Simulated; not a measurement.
# Ag2Eu3Zn2P4, PBE: a self-consistent calculation at fixed positions

Program: an electronic-structure code (development build), plane waves with its own PAW datasets. The cell is a known structure type with other elements put in, then strained and with its atoms displaced. It was generated, and needn't be a real material.

## Input

Lengths are in Å, energies in eV and positions fractional. Keys for the starting density, mixing and convergence are left out.

```yaml
crystal:
  lattice:
    - [4.122321, -0.048472, 0.025562]
    - [-2.103138, 3.721897, -0.048214]
    - [0.093686, -0.149956, 15.0198]
  atoms:
    - { symbol: Ag, position: [0.299129, 0.610215, 0.138761] }
    - { symbol: Ag, position: [0.716181, 0.367362, 0.866368] }
    - { symbol: Eu, position: [0.950961, 0.971647, 0.002204] }
    - { symbol: Zn, position: [0.335059, 0.689415, 0.554328] }
    - { symbol: Zn, position: [0.644388, 0.309152, 0.433381] }
    - { symbol: Eu, position: [0.958535, 0.960534, 0.270945] }
    - { symbol: Eu, position: [0.987835, 0.005927, 0.715193] }
    - { symbol: P, position: [0.370817, 0.684683, 0.862504] }
    - { symbol: P, position: [0.66316, 0.30979, 0.128877] }
    - { symbol: P, position: [0.387163, 0.702222, 0.388641] }
    - { symbol: P, position: [0.704859, 0.339559, 0.60445] }
kpoints:
  mp_grid: { grid: [5, 5, 2], shift: [0.5, 0.5, 0.5] }
magnetization:
  spin_polarized: false
scf:
  occupations: { method: fermi_dirac, width: 0.1494 }
  lower_state_search: "off"
hamiltonian:
  pseudopotentials: { kind: paw }
  xc: pbe
basis:
  ecutwfc: 420
```

## Result

- Free energy: -51130.2029 eV per cell, -4648.2003 eV per atom (its zero depends on the PAW datasets)
- Energy extrapolated to zero smearing: -51128.0757 eV per cell
- Valence electrons: 133
- k-points at the start of the run: 25
- Spin: not polarised

Electrons near each atom are the smooth valence density's integral over a sphere (radii in Å: Ag 1.40, Eu 1.40, Zn 1.40, P 1.39). The spheres may overlap, only waves up to 11 Å⁻¹ are summed, and the values aren't ionic charges.

| Atom | Electrons |
|---|---|
| Ag 1 | 18.43 |
| Ag 2 | 18.38 |
| Eu 3 | 14.77 |
| Zn 4 | 11.30 |
| Zn 5 | 11.29 |
| Eu 6 | 14.78 |
| Eu 7 | 14.75 |
| P 8 | 4.71 |
| P 9 | 4.77 |
| P 10 | 4.62 |
| P 11 | 4.60 |

Long-wave Fourier components of the smooth valence density, as its integral over the cell times exp(-iG·r), in electrons:

| h k l | d, Å | Re | Im |
|---|---|---|---|
| 0 0 1 | 15.017 | 12.3 | -1.71 |
| 0 0 2 | 7.508 | -1.06 | -1.44 |
| 0 0 3 | 5.006 | -11.6 | 1.27 |
| 0 0 4 | 3.754 | -8.09 | 3.36 |
| 0 1 0 | 3.696 | 1.76 | 3.17 |
| 1 -1 0 | 3.635 | 4.21 | 4.68 |
| 0 1 -1 | 3.606 | -10.6 | -0.99 |
| 0 1 1 | 3.573 | 11.2 | 1.03 |
| 1 0 0 | 3.565 | 9.07 | 7.93 |
| 1 -1 1 | 3.550 | 19.4 | -0.36 |
| 1 -1 -1 | 3.517 | -3.04 | 4.51 |
| 1 0 1 | 3.470 | -0.94 | 5.98 |
| 1 0 -1 | 3.468 | 23.6 | 1.57 |
| 0 1 -2 | 3.342 | -32.1 | 0.56 |

This state isn't known to be the ground state.
